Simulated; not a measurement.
# ErO6BeBa2, RPBE: a self-consistent calculation at fixed positions

Program: an electronic-structure code (development build), plane waves with its own PAW datasets. The cell is a known structure type with other elements put in, then strained and with its atoms displaced. It was generated, and needn't be a real material.

## Input

Lengths are in Å, energies in eV and positions fractional. Keys for the starting density, mixing and convergence are left out.

```yaml
crystal:
  lattice:
    - [0.14143, 3.950825, 3.849475]
    - [4.035187, -0.133588, 4.124493]
    - [4.049629, 4.240285, -0.14803]
  atoms:
    - { symbol: Er, position: [0.501082, 0.546593, 0.473335] }
    - { symbol: O, position: [0.803047, 0.222936, 0.220313] }
    - { symbol: O, position: [0.239813, 0.749186, 0.241019] }
    - { symbol: O, position: [0.226039, 0.759039, 0.781096] }
    - { symbol: O, position: [0.724679, 0.23088, 0.778883] }
    - { symbol: O, position: [0.21979, 0.261304, 0.74726] }
    - { symbol: O, position: [0.784189, 0.748514, 0.230869] }
    - { symbol: Be, position: [0.008507, 0.01141, 0.008231] }
    - { symbol: Ba, position: [0.277359, 0.237352, 0.218943] }
    - { symbol: Ba, position: [0.710654, 0.769326, 0.744398] }
kpoints:
  mp_grid: { grid: [4, 4, 4], shift: [0.0, 0.5, 0.0] }
magnetization:
  spin_polarized: false
scf:
  occupations: { method: fermi_dirac }
  lower_state_search: "off"
hamiltonian:
  pseudopotentials: { kind: paw }
  xc: rpbe
basis:
  ecutwfc: 420
```

## Result

- Free energy: -27529.7325 eV per cell, -2752.9732 eV per atom (its zero depends on the PAW datasets)
- Energy extrapolated to zero smearing: -27529.4188 eV per cell
- Valence electrons: 80
- k-points at the start of the run: 32
- Spin: not polarised

Electrons near each atom are the smooth valence density's integral over a sphere (radii in Å: Er 1.40, O 0.95, Be 1.31, Ba 1.40). The spheres may overlap, only waves up to 11 Å⁻¹ are summed, and the values aren't ionic charges.

| Atom | Electrons |
|---|---|
| Er 1 | 20.63 |
| O 2 | 5.61 |
| O 3 | 5.63 |
| O 4 | 5.61 |
| O 5 | 5.54 |
| O 6 | 5.53 |
| O 7 | 5.64 |
| Be 8 | 2.66 |
| Ba 9 | 7.46 |
| Ba 10 | 7.44 |

Long-wave Fourier components of the smooth valence density, as its integral over the cell times exp(-iG·r), in electrons:

| h k l | d, Å | Re | Im |
|---|---|---|---|
| 0 0 1 | 4.852 | -11.9 | -3.02 |
| 0 1 0 | 4.833 | -13.6 | 5.21 |
| 1 1 1 | 4.637 | -14.4 | 2.22 |
| 1 0 0 | 4.422 | -14.8 | -0.35 |
| 1 0 1 | 4.143 | 17.4 | 0.06 |
| 1 1 0 | 4.043 | 16.7 | -3.42 |
| 0 1 1 | 3.968 | 18.0 | -3.32 |
| 0 1 -1 | 3.056 | 11.8 | -7.16 |
| 1 1 2 | 2.926 | 12.4 | 2.76 |
| 1 2 1 | 2.882 | 10.8 | -3.84 |
| 1 -1 0 | 2.809 | 11.1 | 5.22 |
| 1 0 -1 | 2.784 | 11.8 | -0.01 |
| 2 1 1 | 2.755 | 11.3 | -4.13 |
| 1 0 2 | 2.579 | -12.9 | -4.38 |

This state isn't known to be the ground state.
